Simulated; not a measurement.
# Ge4S4, ωPBEh: a self-consistent calculation at fixed positions

Program: an electronic-structure code (development build), plane waves with its own PAW datasets. The cell is strained, with displaced atoms. It was generated, and needn't be a real material.

## Input

Lengths are in Å, energies in eV and positions fractional. Keys for the starting density, mixing and convergence are left out.

```yaml
crystal:
  lattice:
    - [10.342847, 0.112613, -0.089502]
    - [0.039339, 3.705909, -0.063308]
    - [-0.036849, -0.074614, 4.295387]
  atoms:
    - { symbol: Ge, position: [0.377391, 0.289551, 0.191215] }
    - { symbol: Ge, position: [0.129746, 0.781183, 0.646453] }
    - { symbol: Ge, position: [0.883348, 0.258082, 0.365775] }
    - { symbol: Ge, position: [0.628725, 0.712363, 0.782584] }
    - { symbol: S, position: [0.130589, 0.224145, 0.103139] }
    - { symbol: S, position: [0.349844, 0.769735, 0.597059] }
    - { symbol: S, position: [0.647988, 0.263368, 0.375804] }
    - { symbol: S, position: [0.867902, 0.732891, 0.894471] }
kpoints:
  mp_grid: { grid: [1, 4, 3], shift: [0, 0, 0] }
magnetization:
  spin_polarized: false
scf:
  occupations: { method: fermi_dirac }
hamiltonian:
  pseudopotentials: { kind: paw }
  xc: wpbeh
basis:
  ecutwfc: 420
```

## Result

The hybrid ran on the mesh above. Its free energy and density were then corrected to a 2×5×4 mesh, by adding the change that a PBE run showed between the two meshes.

- Free energy: -20796.5730 eV per cell, -2599.5716 eV per atom (its zero depends on the PAW datasets)
- Valence electrons: 80
- k-points at the start of the run: 7
- Spin: not polarised

Electrons near each atom are the smooth valence density's integral over a sphere (radii in Å: Ge 1.40, S 1.32). The spheres may overlap, only waves up to 11 Å⁻¹ are summed, and the values aren't ionic charges.

| Atom | Electrons |
|---|---|
| Ge 1 | 12.53 |
| Ge 2 | 12.66 |
| Ge 3 | 12.50 |
| Ge 4 | 12.60 |
| S 5 | 5.28 |
| S 6 | 5.39 |
| S 7 | 5.35 |
| S 8 | 5.27 |

Long-wave Fourier components of the smooth valence density, as its integral over the cell times exp(-iG·r), in electrons:

| h k l | d, Å | Re | Im |
|---|---|---|---|
| 1 0 0 | 10.340 | 1.28 | -0.42 |
| 2 0 0 | 5.170 | -3.05 | -0.13 |
| 0 0 1 | 4.293 | -7.61 | 0.64 |
| 1 0 -1 | 3.989 | -4.27 | -0.97 |
| 1 0 1 | 3.942 | -9.46 | -0.65 |
| 0 1 0 | 3.704 | -3.21 | -0.09 |
| 1 1 0 | 3.510 | 5.02 | -3.43 |
| 1 -1 0 | 3.464 | 3.98 | -2.56 |
| 3 0 0 | 3.447 | 1.76 | 0.93 |
| 2 0 -1 | 3.330 | -26.5 | 2.64 |
| 2 0 1 | 3.276 | 27.8 | -1.21 |
| 2 1 0 | 3.041 | 27.2 | -5.05 |
| 2 -1 0 | 2.981 | -27.5 | -0.26 |
| 0 1 -1 | 2.853 | 35.4 | -2.75 |

This state isn't known to be the ground state.
